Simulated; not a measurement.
# Ag2La2Ge4, r2SCAN: a self-consistent calculation at fixed positions

Program: an electronic-structure code (development build), plane waves with its own PAW datasets. The cell is a known structure type with other elements put in, at an estimated volume, with no exact symmetry. It was generated, and needn't be a real material.

## Input

Lengths are in Å, energies in eV and positions fractional. Keys for the starting density, mixing and convergence are left out.

```yaml
crystal:
  lattice:
    - [4.08068399, 0.00470429, -0.00946653]
    - [0.00470429, 4.0898638, -0.01741458]
    - [-0.02342556, -0.04309488, 10.03109418]
  atoms:
    - { symbol: Ag, position: [0.734691, 0.229697, 0.007552] }
    - { symbol: Ag, position: [0.1916, 0.774339, 0.967804] }
    - { symbol: La, position: [0.279587, 0.194184, 0.760732] }
    - { symbol: La, position: [0.728753, 0.78672, 0.22055] }
    - { symbol: Ge, position: [0.28735, 0.185037, 0.322091] }
    - { symbol: Ge, position: [0.728168, 0.745039, 0.686956] }
    - { symbol: Ge, position: [0.76112, 0.229214, 0.502741] }
    - { symbol: Ge, position: [0.226681, 0.796724, 0.472795] }
kpoints:
  mp_grid: { grid: [5, 5, 2], shift: [0.0, 0.5, 0.0] }
magnetization:
  spin_polarized: false
scf:
  occupations: { method: cold, width: 0.0248 }
  lower_state_search: "off"
hamiltonian:
  pseudopotentials: { kind: paw }
  xc: r2scan
basis:
  ecutwfc: 500
```

## Result

- Free energy: -44947.5165 eV per cell, -5618.4396 eV per atom (its zero depends on the PAW datasets)
- Energy extrapolated to zero smearing: -44947.5164 eV per cell
- Valence electrons: 116
- k-points at the start of the run: 26
- Spin: not polarised

Electrons near each atom are the smooth valence density's integral over a sphere (radii in Å: Ag 1.40, La 1.40, Ge 1.40). The spheres may overlap, only waves up to 11 Å⁻¹ are summed, and the values aren't ionic charges.

| Atom | Electrons |
|---|---|
| Ag 1 | 18.22 |
| Ag 2 | 18.19 |
| La 3 | 8.42 |
| La 4 | 8.41 |
| Ge 5 | 13.33 |
| Ge 6 | 13.05 |
| Ge 7 | 12.96 |
| Ge 8 | 13.17 |

Long-wave Fourier components of the smooth valence density, as its integral over the cell times exp(-iG·r), in electrons:

| h k l | d, Å | Re | Im |
|---|---|---|---|
| 0 0 1 | 10.031 | 0.87 | 1.22 |
| 0 0 2 | 5.015 | 24.3 | 7.70 |
| 0 1 0 | 4.090 | 16.6 | 0.72 |
| 1 0 0 | 4.081 | 0.22 | 1.21 |
| 0 1 -1 | 3.798 | 8.31 | 4.70 |
| 1 0 -1 | 3.786 | 10.1 | 0.58 |
| 0 1 1 | 3.776 | -12.1 | -2.75 |
| 1 0 1 | 3.774 | -4.36 | 3.51 |
| 0 0 3 | 3.344 | 21.8 | -1.05 |
| 0 1 -2 | 3.183 | -3.62 | -7.91 |
| 1 0 -2 | 3.172 | -17.6 | -0.05 |
| 1 0 2 | 3.158 | 35.4 | 3.34 |
| 0 1 2 | 3.156 | 9.19 | 1.55 |
| 1 1 0 | 2.892 | 16.8 | 1.02 |

This state isn't known to be the ground state.
